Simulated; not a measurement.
# Yb4Ge6Lu6, r2SCAN: a self-consistent calculation at fixed positions

Program: an electronic-structure code (development build), plane waves with its own PAW datasets. The cell is a known structure type with other elements put in, at an estimated volume. It was generated, and needn't be a real material.

## Input

Lengths are in Å, energies in eV and positions fractional. Keys for the starting density, mixing and convergence are left out.

```yaml
crystal:
  lattice:
    - [4.214183, 0.0, 0.0]
    - [2.107091, -5.57509, 0.0]
    - [0.0, 0.0, -14.957634]
  atoms:
    - { symbol: Yb, position: [0.711, 0.578, 0.92] }
    - { symbol: Yb, position: [0.289, 0.422, 0.42] }
    - { symbol: Yb, position: [0.289, 0.422, 0.08] }
    - { symbol: Yb, position: [0.711, 0.578, 0.58] }
    - { symbol: Ge, position: [0.127, 0.746, 0.956] }
    - { symbol: Ge, position: [0.873, 0.254, 0.456] }
    - { symbol: Ge, position: [0.873, 0.254, 0.044] }
    - { symbol: Ge, position: [0.127, 0.746, 0.544] }
    - { symbol: Lu, position: [0.428, 0.144, 0.895] }
    - { symbol: Lu, position: [0.572, 0.856, 0.395] }
    - { symbol: Lu, position: [0.572, 0.856, 0.105] }
    - { symbol: Lu, position: [0.428, 0.144, 0.605] }
    - { symbol: Lu, position: [0.138, 0.724, 0.75] }
    - { symbol: Lu, position: [0.862, 0.276, 0.25] }
    - { symbol: Ge, position: [0.836, 0.328, 0.75] }
    - { symbol: Ge, position: [0.164, 0.672, 0.25] }
kpoints:
  mp_grid: { grid: [5, 3, 2], shift: [0.5, 0.5, 0.0] }
magnetization:
  spin_polarized: false
scf:
  occupations: { method: fermi_dirac }
  lower_state_search: standard
hamiltonian:
  pseudopotentials: { kind: paw }
  xc: r2scan
basis:
  ecutwfc: 500
```

## Result

- Free energy: -169505.5962 eV per cell, -10594.0998 eV per atom (its zero depends on the PAW datasets)
- Energy extrapolated to zero smearing: -169505.3569 eV per cell
- Valence electrons: 330
- k-points at the start of the run: 16
- Spin: not polarised

Electrons near each atom are the smooth valence density's integral over a sphere (radii in Å: Yb 1.40, Ge 1.40, Lu 1.40). The spheres may overlap, only waves up to 11 Å⁻¹ are summed, and the values aren't ionic charges.

| Atom | Electrons |
|---|---|
| Yb 1 | 22.63 |
| Yb 2 | 22.63 |
| Yb 3 | 22.63 |
| Yb 4 | 22.63 |
| Ge 5 | 13.59 |
| Ge 6 | 13.59 |
| Ge 7 | 13.59 |
| Ge 8 | 13.59 |
| Lu 9 | 22.82 |
| Lu 10 | 22.82 |
| Lu 11 | 22.82 |
| Lu 12 | 22.82 |
| Lu 13 | 22.74 |
| Lu 14 | 22.74 |
| Ge 15 | 13.03 |
| Ge 16 | 13.03 |

Long-wave Fourier components of the smooth valence density, as its integral over the cell times exp(-iG·r), in electrons:

| h k l | d, Å | Re | Im |
|---|---|---|---|
| 0 0 2 | 7.479 | 42.9 | 0.00 |
| 0 1 0 | 5.575 | -40.5 | 0.00 |
| 0 1 1 | 5.224 | -11.5 | 0.00 |
| 0 1 -1 | 5.224 | 11.5 | 0.00 |
| 0 1 2 | 4.470 | -8.21 | 0.00 |
| 0 1 -2 | 4.470 | -8.21 | 0.00 |
| 1 1 0 | 3.942 | -21.1 | 0.00 |
| 1 0 0 | 3.942 | -21.1 | 0.00 |
| 1 0 1 | 3.812 | 5.14 | 0.00 |
| 1 0 -1 | 3.812 | -5.14 | 0.00 |
| 1 1 1 | 3.812 | -5.14 | 0.00 |
| 1 1 -1 | 3.812 | 5.14 | 0.00 |
| 0 0 4 | 3.739 | -18.5 | 0.00 |
| 0 1 3 | 3.716 | 6.71 | 0.00 |

This state isn't known to be the ground state.
